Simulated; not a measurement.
# Sb2Mn2Rb2, PBE: a self-consistent calculation at fixed positions

Program: an electronic-structure code (development build), plane waves with its own PAW datasets. The cell is a known structure type with other elements put in, at an estimated volume. It was generated, and needn't be a real material.

## Input

Lengths are in Å, energies in eV and positions fractional. Keys for the starting density, mixing and convergence are left out.

```yaml
crystal:
  lattice:
    - [4.554164, 0.0, 0.0]
    - [0.0, 4.554164, 0.0]
    - [0.0, 0.0, 8.34654]
  atoms:
    - { symbol: Sb, position: [0.0, 0.5, 0.1884] }
    - { symbol: Sb, position: [0.5, 0.0, 0.8116] }
    - { symbol: Mn, position: [0.0, 0.0, 0.0] }
    - { symbol: Mn, position: [0.5, 0.5, 0.0] }
    - { symbol: Rb, position: [0.0, 0.5, 0.6434] }
    - { symbol: Rb, position: [0.5, 0.0, 0.3566] }
kpoints:
  mp_grid: { grid: [4, 4, 2], shift: [0.0, 0.0, 0.0] }
magnetization:
  spin_polarized: false
scf:
  occupations: { method: methfessel_paxton, width: 0.0199 }
  lower_state_search: "off"
hamiltonian:
  pseudopotentials: { kind: paw }
  xc: pbe
basis:
  ecutwfc: 420
```

## Result

- Free energy: -27299.3295 eV per cell, -4549.8882 eV per atom (its zero depends on the PAW datasets)
- Energy extrapolated to zero smearing: -27299.3296 eV per cell
- Valence electrons: 78
- k-points at the start of the run: 12
- Spin: not polarised

Electrons near each atom are the smooth valence density's integral over a sphere (radii in Å: Sb 1.40, Mn 1.40, Rb 1.40). The spheres may overlap, only waves up to 11 Å⁻¹ are summed, and the values aren't ionic charges.

| Atom | Electrons |
|---|---|
| Sb 1 | 13.19 |
| Sb 2 | 13.19 |
| Mn 3 | 14.15 |
| Mn 4 | 14.15 |
| Rb 5 | 7.50 |
| Rb 6 | 7.50 |

Long-wave Fourier components of the smooth valence density, as its integral over the cell times exp(-iG·r), in electrons:

| h k l | d, Å | Re | Im |
|---|---|---|---|
| 0 0 1 | 8.347 | 29.2 | 0.00 |
| 0 0 2 | 4.173 | 5.58 | 0.00 |
| 0 1 1 | 3.998 | 0.00 | 11.5 |
| 0 1 -1 | 3.998 | 0.00 | -11.5 |
| 1 0 1 | 3.998 | 0.00 | -11.5 |
| 1 0 -1 | 3.998 | 0.00 | 11.5 |
| 1 1 0 | 3.220 | -6.35 | 0.00 |
| 1 -1 0 | 3.220 | -6.35 | 0.00 |
| 0 1 2 | 3.077 | 0.00 | 20.9 |
| 0 1 -2 | 3.077 | 0.00 | -20.9 |
| 1 0 2 | 3.077 | 0.00 | -20.9 |
| 1 0 -2 | 3.077 | 0.00 | 20.9 |
| 1 1 1 | 3.004 | 19.4 | 0.00 |
| 1 1 -1 | 3.004 | 19.4 | 0.00 |

This state isn't known to be the ground state.
